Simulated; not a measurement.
# TiN2Be2, a composed functional: a self-consistent calculation at fixed positions

Program: an electronic-structure code (development build), plane waves with its own PAW datasets. The cell is a known structure type with other elements put in, at an estimated volume. It was generated, and needn't be a real material.

## Input

Lengths are in Å, energies in eV and positions fractional. Keys for the starting density, mixing and convergence are left out.

```yaml
crystal:
  lattice:
    - [1.46007667, 2.52892262, 0.0]
    - [-1.46007667, 2.52892262, 0.0]
    - [0.0, 0.0, 5.02749077]
  atoms:
    - { symbol: Ti, position: [0.0, 0.0, 0.0], spin: 1.0 }
    - { symbol: "N", position: [0.33333, 0.33334, 0.2759] }
    - { symbol: "N", position: [0.66667, 0.66666, 0.7241] }
    - { symbol: Be, position: [0.33333, 0.33334, 0.622] }
    - { symbol: Be, position: [0.66667, 0.66666, 0.378] }
kpoints:
  mp_grid: { grid: [7, 7, 4], shift: [0, 0, 0] }
magnetization:
  spin_polarized: true
scf:
  occupations: { method: fermi_dirac }
hamiltonian:
  pseudopotentials: { kind: paw }
  xc: { preset: r2scan0, exx: 0.111 }
basis:
  ecutwfc: 500
```

## Result

- Free energy: -3465.5533 eV per cell, -693.1107 eV per atom (its zero depends on the PAW datasets)
- Energy extrapolated to zero smearing: -3465.5407 eV per cell
- Valence electrons: 26
- k-points at the start of the run: 28
- Spin: collinear, with every site's spin moment under 0.01 μB

Electrons near each atom are the smooth valence density's integral over a sphere (radii in Å: Ti 1.40, N 1.02, Be 1.31). The spheres may overlap, only waves up to 11 Å⁻¹ are summed, and the values aren't ionic charges.

| Atom | Electrons |
|---|---|
| Ti 1 | 11.56 |
| N 2 | 5.23 |
| N 3 | 5.23 |
| Be 4 | 3.83 |
| Be 5 | 3.83 |

Long-wave Fourier components of the smooth valence density, as its integral over the cell times exp(-iG·r), in electrons:

| h k l | d, Å | Re | Im |
|---|---|---|---|
| 0 0 1 | 5.027 | 6.54 | 0.00 |
| 1 0 0 | 2.529 | 2.95 | 0.00 |
| 0 1 0 | 2.529 | 2.95 | 0.00 |
| 1 1 0 | 2.529 | 2.95 | 0.00 |
| 0 0 2 | 2.514 | 0.69 | 0.00 |
| 1 0 1 | 2.259 | 2.06 | 0.00 |
| 1 0 -1 | 2.259 | 10.4 | 0.00 |
| 0 1 1 | 2.259 | 2.06 | 0.00 |
| 0 1 -1 | 2.259 | 10.4 | 0.00 |
| 1 1 1 | 2.259 | 10.4 | 0.00 |
| 1 1 -1 | 2.259 | 2.06 | 0.00 |
| 1 0 2 | 1.783 | 6.61 | 0.00 |
| 1 0 -2 | 1.783 | 4.67 | 0.00 |
| 0 1 2 | 1.783 | 6.61 | 0.00 |

This state isn't known to be the ground state. A hybrid can settle in a wrong state on a partly filled d or f shell, so these values are doubtful.
